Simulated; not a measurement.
# Mo2Zn2O8, a composed functional: a self-consistent calculation at fixed positions

Program: an electronic-structure code (development build), plane waves with its own PAW datasets. The cell matches entry 2240887 of the Crystallography Open Database, at 0.983 times its volume per atom.

## Input

Lengths are in Å, energies in eV and positions fractional. Keys for the starting density, mixing and convergence are left out.

```yaml
crystal:
  lattice:
    - [4.67093365, 0.0, 0.0]
    - [0.0, 5.70494195, 0.0]
    - [-0.02642687, 0.0, 4.86772332]
  atoms:
    - { symbol: Mo, position: [0.0, 0.8119, 0.25] }
    - { symbol: Mo, position: [0.0, 0.1881, 0.75] }
    - { symbol: Zn, position: [0.5, 0.69182, 0.75] }
    - { symbol: Zn, position: [0.5, 0.30818, 0.25] }
    - { symbol: O, position: [0.2538, 0.6236, 0.4014] }
    - { symbol: O, position: [0.7462, 0.6236, 0.0986] }
    - { symbol: O, position: [0.7462, 0.3764, 0.5986] }
    - { symbol: O, position: [0.2538, 0.3764, 0.9014] }
    - { symbol: O, position: [0.7835, 0.895, 0.5603] }
    - { symbol: O, position: [0.2165, 0.895, 0.9397] }
    - { symbol: O, position: [0.2165, 0.105, 0.4397] }
    - { symbol: O, position: [0.7835, 0.105, 0.0603] }
kpoints:
  mp_grid: { grid: [4, 3, 4], shift: [0.5, 0.0, 0.0] }
magnetization:
  spin_polarized: false
scf:
  occupations: { method: fermi_dirac }
  lower_state_search: "off"
hamiltonian:
  pseudopotentials: { kind: paw }
  xc: { exchange: r2scan, correlation: pbe }
basis:
  ecutwfc: 500
```

## Result

- Free energy: -21136.3623 eV per cell, -1761.3635 eV per atom (its zero depends on the PAW datasets)
- Energy extrapolated to zero smearing: -21136.3623 eV per cell
- Valence electrons: 100
- k-points at the start of the run: 16
- Spin: not polarised

Electrons near each atom are the smooth valence density's integral over a sphere (radii in Å: Mo 1.40, Zn 1.40, O 0.95). The spheres may overlap, only waves up to 11 Å⁻¹ are summed, and the values aren't ionic charges.

| Atom | Electrons |
|---|---|
| Mo 1 | 14.05 |
| Mo 2 | 14.05 |
| Zn 3 | 11.49 |
| Zn 4 | 11.49 |
| O 5 | 5.82 |
| O 6 | 5.82 |
| O 7 | 5.82 |
| O 8 | 5.82 |
| O 9 | 5.83 |
| O 10 | 5.83 |
| O 11 | 5.83 |
| O 12 | 5.83 |

Long-wave Fourier components of the smooth valence density, as its integral over the cell times exp(-iG·r), in electrons:

| h k l | d, Å | Re | Im |
|---|---|---|---|
| 0 1 0 | 5.705 | 2.83 | 0.00 |
| 1 0 0 | 4.671 | 4.63 | 0.00 |
| 0 1 1 | 3.703 | 2.86 | 0.00 |
| 0 1 -1 | 3.703 | -2.86 | 0.00 |
| 1 1 0 | 3.614 | 16.6 | 0.00 |
| 1 -1 0 | 3.614 | 16.6 | 0.00 |
| 1 1 -1 | 2.908 | -27.9 | 0.00 |
| 1 -1 -1 | 2.908 | 27.9 | 0.00 |
| 1 1 1 | 2.896 | 27.4 | 0.00 |
| 1 -1 1 | 2.896 | -27.4 | 0.00 |
| 0 2 0 | 2.853 | -17.7 | 0.00 |
| 0 2 1 | 2.461 | 3.88 | 0.00 |
| 0 2 -1 | 2.461 | -3.88 | 0.00 |
| 1 2 0 | 2.434 | 3.49 | 0.00 |

This state isn't known to be the ground state.
